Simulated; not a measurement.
# AuCrS2, a composed functional: a self-consistent calculation at fixed positions

Program: an electronic-structure code (development build), plane waves with its own PAW datasets. The cell is strained, with displaced atoms. It was generated, and needn't be a real material.

## Input

Lengths are in Å, energies in eV and positions fractional. Keys for the starting density, mixing and convergence are left out.

```yaml
crystal:
  lattice:
    - [1.730762, 3.007133, 0.007585]
    - [-1.742616, 3.013976, -0.006595]
    - [-1.709531, 1.00811, 7.10385]
  atoms:
    - { symbol: Au, position: [0.846559, 0.341103, 0.499663] }
    - { symbol: Cr, position: [0.34555, 0.34229, 0.996368] }
    - { symbol: S, position: [0.936985, 0.118541, 0.829578] }
    - { symbol: S, position: [0.728562, 0.540019, 0.185098] }
kpoints:
  mp_grid: { grid: [6, 6, 3], shift: [0.5, 0.5, 0.5] }
magnetization:
  spin_polarized: false
scf:
  occupations: { method: fermi_dirac, width: 0.0452 }
  lower_state_search: "off"
hamiltonian:
  pseudopotentials: { kind: paw }
  xc: { exchange: r2scan, correlation: pbesol }
basis:
  ecutwfc: 500
```

## Result

- Free energy: -18382.0722 eV per cell, -4595.5180 eV per atom (its zero depends on the PAW datasets)
- Energy extrapolated to zero smearing: -18382.0499 eV per cell
- Valence electrons: 45
- k-points at the start of the run: 54
- Spin: not polarised

Electrons near each atom are the smooth valence density's integral over a sphere (radii in Å: Au 1.40, Cr 1.40, S 1.32). The spheres may overlap, only waves up to 11 Å⁻¹ are summed, and the values aren't ionic charges.

| Atom | Electrons |
|---|---|
| Au 1 | 17.92 |
| Cr 2 | 13.58 |
| S 3 | 5.62 |
| S 4 | 5.61 |

Long-wave Fourier components of the smooth valence density, as its integral over the cell times exp(-iG·r), in electrons:

| h k l | d, Å | Re | Im |
|---|---|---|---|
| 0 0 1 | 7.111 | 0.05 | 0.04 |
| 0 0 2 | 3.555 | 19.6 | 0.91 |
| 0 1 1 | 2.981 | 3.38 | 5.23 |
| 1 1 0 | 2.981 | 3.03 | -5.53 |
| 1 0 0 | 2.977 | 3.37 | 5.39 |
| 0 1 0 | 2.905 | -11.7 | -18.3 |
| 1 1 1 | 2.898 | -8.52 | 19.8 |
| 1 0 -1 | 2.886 | -12.2 | -17.5 |
| 1 0 1 | 2.625 | -8.54 | -12.5 |
| 1 1 -1 | 2.621 | -4.87 | 14.4 |
| 0 1 2 | 2.616 | -7.78 | -12.9 |
| 0 1 -1 | 2.470 | -0.80 | -1.56 |
| 1 1 2 | 2.460 | -1.16 | 1.44 |
| 1 0 -2 | 2.448 | -0.69 | -1.51 |

This state isn't known to be the ground state.
